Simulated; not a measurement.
# As2O6Ba6B, PBEsol: a self-consistent calculation at fixed positions

Program: an electronic-structure code (development build), plane waves with its own PAW datasets. The cell is a crystal's, with a point defect. It was generated, and needn't be a real material.

## Input

Lengths are in Å, energies in eV and positions fractional. Keys for the starting density, mixing and convergence are left out.

```yaml
crystal:
  lattice:
    - [5.666772, 0.038194, 0.056993]
    - [-2.800309, 4.874147, -0.047939]
    - [0.140277, -0.055255, 13.486404]
  atoms:
    - { symbol: As, position: [0.973425, 0.979343, 0.995238] }
    - { symbol: As, position: [0.025133, 0.996778, 0.512294] }
    - { symbol: O, position: [0.496344, 0.045834, 0.245354] }
    - { symbol: O, position: [0.471538, 0.499382, 0.753106] }
    - { symbol: O, position: [0.989585, 0.499978, 0.245041] }
    - { symbol: O, position: [0.498189, 0.979728, 0.745284] }
    - { symbol: O, position: [0.532349, 0.474351, 0.253586] }
    - { symbol: O, position: [0.048991, 0.530166, 0.764702] }
    - { symbol: Ba, position: [0.355122, 0.673723, 0.103624] }
    - { symbol: Ba, position: [0.648846, 0.295174, 0.589308] }
    - { symbol: Ba, position: [0.331789, 0.690887, 0.383765] }
    - { symbol: Ba, position: [0.656026, 0.337777, 0.909173] }
    - { symbol: B, position: [0.679351, 0.316835, 0.248264] }
    - { symbol: Ba, position: [0.012089, 0.011248, 0.263415] }
    - { symbol: Ba, position: [0.971461, 0.965687, 0.755479] }
kpoints:
  mp_grid: { grid: [4, 4, 2], shift: [0.5, 0.0, 0.5] }
magnetization:
  spin_polarized: false
scf:
  occupations: { method: fermi_dirac, width: 0.0473 }
  lower_state_search: "off"
hamiltonian:
  pseudopotentials: { kind: paw }
  xc: pbesol
basis:
  ecutwfc: 420
```

## Result

- Free energy: -48329.1883 eV per cell, -3221.9459 eV per atom (its zero depends on the PAW datasets)
- Energy extrapolated to zero smearing: -48329.1490 eV per cell
- Valence electrons: 129
- k-points at the start of the run: 16
- Spin: not polarised

Electrons near each atom are the smooth valence density's integral over a sphere (radii in Å: As 1.40, O 0.95, Ba 1.40, B 1.15). The spheres may overlap, only waves up to 11 Å⁻¹ are summed, and the values aren't ionic charges.

| Atom | Electrons |
|---|---|
| As 1 | 13.95 |
| As 2 | 13.96 |
| O 3 | 5.86 |
| O 4 | 5.34 |
| O 5 | 5.71 |
| O 6 | 5.37 |
| O 7 | 5.74 |
| O 8 | 5.32 |
| Ba 9 | 7.37 |
| Ba 10 | 7.35 |
| Ba 11 | 7.41 |
| Ba 12 | 7.36 |
| B 13 | 4.46 |
| Ba 14 | 7.40 |
| Ba 15 | 7.38 |

Long-wave Fourier components of the smooth valence density, as its integral over the cell times exp(-iG·r), in electrons:

| h k l | d, Å | Re | Im |
|---|---|---|---|
| 0 0 1 | 13.484 | 0.75 | -2.92 |
| 0 0 2 | 6.742 | -15.4 | 1.28 |
| 1 0 0 | 4.932 | 11.9 | 1.03 |
| 0 1 0 | 4.893 | 16.0 | 0.37 |
| 1 -1 0 | 4.874 | 12.9 | -5.48 |
| 1 0 1 | 4.653 | -7.60 | 6.53 |
| 1 -1 1 | 4.616 | 5.68 | 6.36 |
| 1 0 -1 | 4.612 | 7.23 | 2.03 |
| 0 1 -1 | 4.612 | -8.05 | -0.66 |
| 0 1 1 | 4.587 | 2.35 | 4.93 |
| 1 -1 -1 | 4.552 | -3.52 | -0.23 |
| 0 0 3 | 4.495 | 0.19 | 7.15 |
| 1 0 2 | 4.007 | 21.1 | 3.01 |
| 1 -1 2 | 3.992 | 22.1 | -0.33 |

This state isn't known to be the ground state.
